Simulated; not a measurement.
# NiSi3P4, B3LYP5: a self-consistent calculation at fixed positions

Program: an electronic-structure code (development build), plane waves with its own PAW datasets. The cell is a crystal's, with a point defect. It was generated, and needn't be a real material.

## Input

Lengths are in Å, energies in eV and positions fractional. Keys for the starting density, mixing and convergence are left out.

```yaml
crystal:
  lattice:
    - [0.03115, 5.124475, 0.009048]
    - [5.126675, 0.03115, 0.043555]
    - [2.535229, 2.568737, -5.154618]
  atoms:
    - { symbol: Ni, position: [0.004836, 0.996443, 0.0028] }
    - { symbol: Si, position: [0.484803, 0.491511, 0.003201] }
    - { symbol: P, position: [0.643407, 0.117344, 0.230335] }
    - { symbol: P, position: [0.862311, 0.881388, 0.761947] }
    - { symbol: P, position: [0.125652, 0.635862, 0.233492] }
    - { symbol: Si, position: [0.35529, 0.347716, 0.760956] }
    - { symbol: P, position: [0.248386, 0.759445, 0.498659] }
    - { symbol: Si, position: [0.747961, 0.246522, 0.487888] }
kpoints:
  mp_grid: { grid: [2, 2, 2], shift: [0, 0, 0] }
magnetization:
  spin_polarized: false
scf:
  occupations: { method: fermi_dirac }
hamiltonian:
  pseudopotentials: { kind: paw }
  xc: b3lyp5
basis:
  ecutwfc: 420
```

## Result

The hybrid ran on the mesh above. Its free energy and density were then corrected to a 4×4×4 mesh, by adding the change that a BLYP run showed between the two meshes.

- Free energy: -10791.8783 eV per cell, -1348.9848 eV per atom (its zero depends on the PAW datasets)
- Valence electrons: 50
- k-points at the start of the run: 8
- Spin: not polarised

Electrons near each atom are the smooth valence density's integral over a sphere (radii in Å: Ni 1.38, Si 1.40, P 1.39). The spheres may overlap, only waves up to 11 Å⁻¹ are summed, and the values aren't ionic charges.

| Atom | Electrons |
|---|---|
| Ni 1 | 18.55 |
| Si 2 | 3.85 |
| P 3 | 5.10 |
| P 4 | 4.93 |
| P 5 | 5.06 |
| Si 6 | 3.93 |
| P 7 | 4.77 |
| Si 8 | 3.77 |

Long-wave Fourier components of the smooth valence density, as its integral over the cell times exp(-iG·r), in electrons:

| h k l | d, Å | Re | Im |
|---|---|---|---|
| 0 0 1 | 5.180 | 14.2 | -1.38 |
| 0 1 0 | 4.625 | 15.2 | 1.56 |
| 1 0 0 | 4.599 | 14.6 | -0.77 |
| 1 0 1 | 4.587 | 13.5 | 0.38 |
| 0 1 1 | 4.564 | 13.5 | -0.15 |
| 1 1 1 | 3.646 | 13.4 | -0.31 |
| 1 -1 0 | 3.602 | 11.8 | -0.41 |
| 1 1 0 | 3.002 | 17.6 | 6.52 |
| 1 -1 1 | 2.971 | 17.3 | 5.68 |
| 1 1 2 | 2.962 | 18.0 | -6.66 |
| 1 -1 -1 | 2.944 | 17.2 | -6.56 |
| 0 1 -1 | 2.887 | 12.7 | -0.59 |
| 1 0 -1 | 2.868 | 12.9 | 0.05 |
| 1 0 2 | 2.859 | 11.8 | -2.03 |

This state isn't known to be the ground state.
